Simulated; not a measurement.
# SeH2, r2SCAN: a self-consistent calculation at fixed positions

Program: an electronic-structure code (development build), plane waves with its own PAW datasets. The system is an isolated atom, molecule or cluster in a periodic box.

## Input

Lengths are in Å, energies in eV and positions fractional. Keys for the starting density, mixing and convergence are left out.

```yaml
crystal:
  lattice:
    - [12.051253, 0.0, 0.0]
    - [0.0, 11.013133, 0.0]
    - [0.0, 0.0, 10.181234]
  atoms:
    - { symbol: Se, position: [0.522305241, 0.450625145, 0.487445283] }
    - { symbol: H, position: [0.411807328, 0.499843327, 0.512554717] }
    - { symbol: H, position: [0.588192672, 0.549374855, 0.498116998] }
kpoints:
  mp_grid: { grid: [1, 1, 1], shift: [0.0, 0.0, 0.0] }
magnetization:
  spin_polarized: false
scf:
  occupations: { method: fixed }
  lower_state_search: "off"
hamiltonian:
  pseudopotentials: { kind: paw }
  xc: r2scan
basis:
  ecutwfc: 500
```

## Result

- Free energy: -5509.5965 eV per cell, -1836.5322 eV per atom (its zero depends on the PAW datasets)
- Valence electrons: 18
- k-points at the start of the run: 1
- Spin: not polarised

Electrons near each atom are the smooth valence density's integral over a sphere (radii in Å: Se 1.40, H 0.66). The spheres may overlap, only waves up to 11 Å⁻¹ are summed, and the values aren't ionic charges.

| Atom | Electrons |
|---|---|
| Se 1 | 15.42 |
| H 2 | 0.70 |
| H 3 | 0.81 |

Long-wave Fourier components of the smooth valence density, as its integral over the cell times exp(-iG·r), in electrons:

| h k l | d, Å | Re | Im |
|---|---|---|---|
| 1 0 0 | 12.051 | -17.1 | 2.19 |
| 0 1 0 | 11.013 | -16.6 | -4.50 |
| 0 0 1 | 10.181 | -17.2 | -1.16 |
| 1 1 0 | 8.130 | 16.3 | 2.38 |
| 1 -1 0 | 8.130 | 15.3 | -6.37 |
| 1 0 1 | 7.777 | 16.5 | -0.97 |
| 1 0 -1 | 7.777 | 16.1 | -3.22 |
| 0 1 1 | 7.476 | 15.5 | 5.36 |
| 0 1 -1 | 7.476 | 16.2 | 3.22 |
| 1 1 1 | 6.353 | -15.4 | -3.35 |
| 1 1 -1 | 6.353 | -15.7 | -1.18 |
| 1 -1 1 | 6.353 | -15.1 | 5.08 |
| 1 -1 -1 | 6.353 | -14.1 | 7.09 |
| 2 0 0 | 6.026 | 14.7 | -4.02 |

This state isn't known to be the ground state.
